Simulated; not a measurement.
# Li2Er2F4, PBE: a self-consistent calculation at fixed positions

Program: an electronic-structure code (development build), plane waves with its own PAW datasets. The cell is a known structure type with other elements put in, at an estimated volume. It was generated, and needn't be a real material.

## Input

Lengths are in Å, energies in eV and positions fractional. Keys for the starting density, mixing and convergence are left out.

```yaml
crystal:
  lattice:
    - [0.0, 4.5687161, 0.0]
    - [4.5687161, 0.0, 0.0]
    - [2.28435755, 2.28435755, -5.27159581]
  atoms:
    - { symbol: Li, position: [0.5, 0.5, 0.0] }
    - { symbol: Li, position: [0.25, 0.75, 0.5] }
    - { symbol: Er, position: [0.0, 0.0, 0.0], spin: 3.0 }
    - { symbol: Er, position: [0.75, 0.25, 0.5], spin: 3.0 }
    - { symbol: F, position: [0.2234, 0.2234, 0.5532] }
    - { symbol: F, position: [0.9734, 0.4734, 0.0532] }
    - { symbol: F, position: [0.5266, 0.0266, 0.9468] }
    - { symbol: F, position: [0.7766, 0.7766, 0.4468] }
kpoints:
  mp_grid: { grid: [4, 4, 4], shift: [0.0, 0.0, 0.5] }
magnetization:
  spin_polarized: true
scf:
  occupations: { method: fermi_dirac }
hamiltonian:
  pseudopotentials: { kind: paw }
  xc: pbe
basis:
  ecutwfc: 420
```

## Result

- Free energy: -27824.3844 eV per cell, -3478.0481 eV per atom (its zero depends on the PAW datasets)
- Energy extrapolated to zero smearing: -27824.2031 eV per cell
- Valence electrons: 78
- k-points at the start of the run: 32 (the crystal's symmetry wasn't imposed)
- Spin: collinear
- Total spin moment of the cell: about 3.4 μB

Electrons near each atom are the smooth valence density's integral over a sphere (radii in Å: Li 1.40, Er 1.40, F 0.96). The spheres may overlap, only waves up to 11 Å⁻¹ are summed, and the values aren't ionic charges. The spin moments are the program's own, from other spheres that don't overlap.

| Atom | Electrons | Spin moment, μB |
|---|---|---|
| Li 1 | 2.66 | -0.05 |
| Li 2 | 2.66 | -0.05 |
| Er 3 | 20.15 | 2.14 |
| Er 4 | 20.15 | 2.14 |
| F 5 | 6.73 | -0.03 |
| F 6 | 6.73 | -0.03 |
| F 7 | 6.73 | -0.03 |
| F 8 | 6.73 | -0.03 |

Long-wave Fourier components of the smooth valence density, as its integral over the cell times exp(-iG·r), in electrons:

| h k l | d, Å | Re | Im |
|---|---|---|---|
| 0 1 0 | 4.192 | 17.1 | -17.2 |
| 1 0 0 | 4.192 | 17.1 | 17.1 |
| 0 1 1 | 4.192 | 17.2 | 17.1 |
| 1 0 1 | 4.192 | 17.2 | -17.2 |
| 0 1 -1 | 2.786 | 7.18 | 7.19 |
| 1 0 -1 | 2.786 | 7.18 | -7.18 |
| 0 1 2 | 2.786 | 7.19 | -7.18 |
| 1 0 2 | 2.786 | 7.19 | 7.19 |
| 1 1 0 | 2.755 | 11.5 | 0.00 |
| 1 -1 1 | 2.755 | 11.5 | 0.00 |
| 1 -1 -1 | 2.755 | 11.5 | 0.00 |
| 1 1 2 | 2.755 | 11.5 | 0.00 |
| 0 0 2 | 2.636 | 45.9 | 0.00 |
| 0 2 1 | 2.284 | 45.2 | 0.00 |

This state isn't known to be the ground state. An open f shell has many self-consistent states, and a run often ends in a higher one.
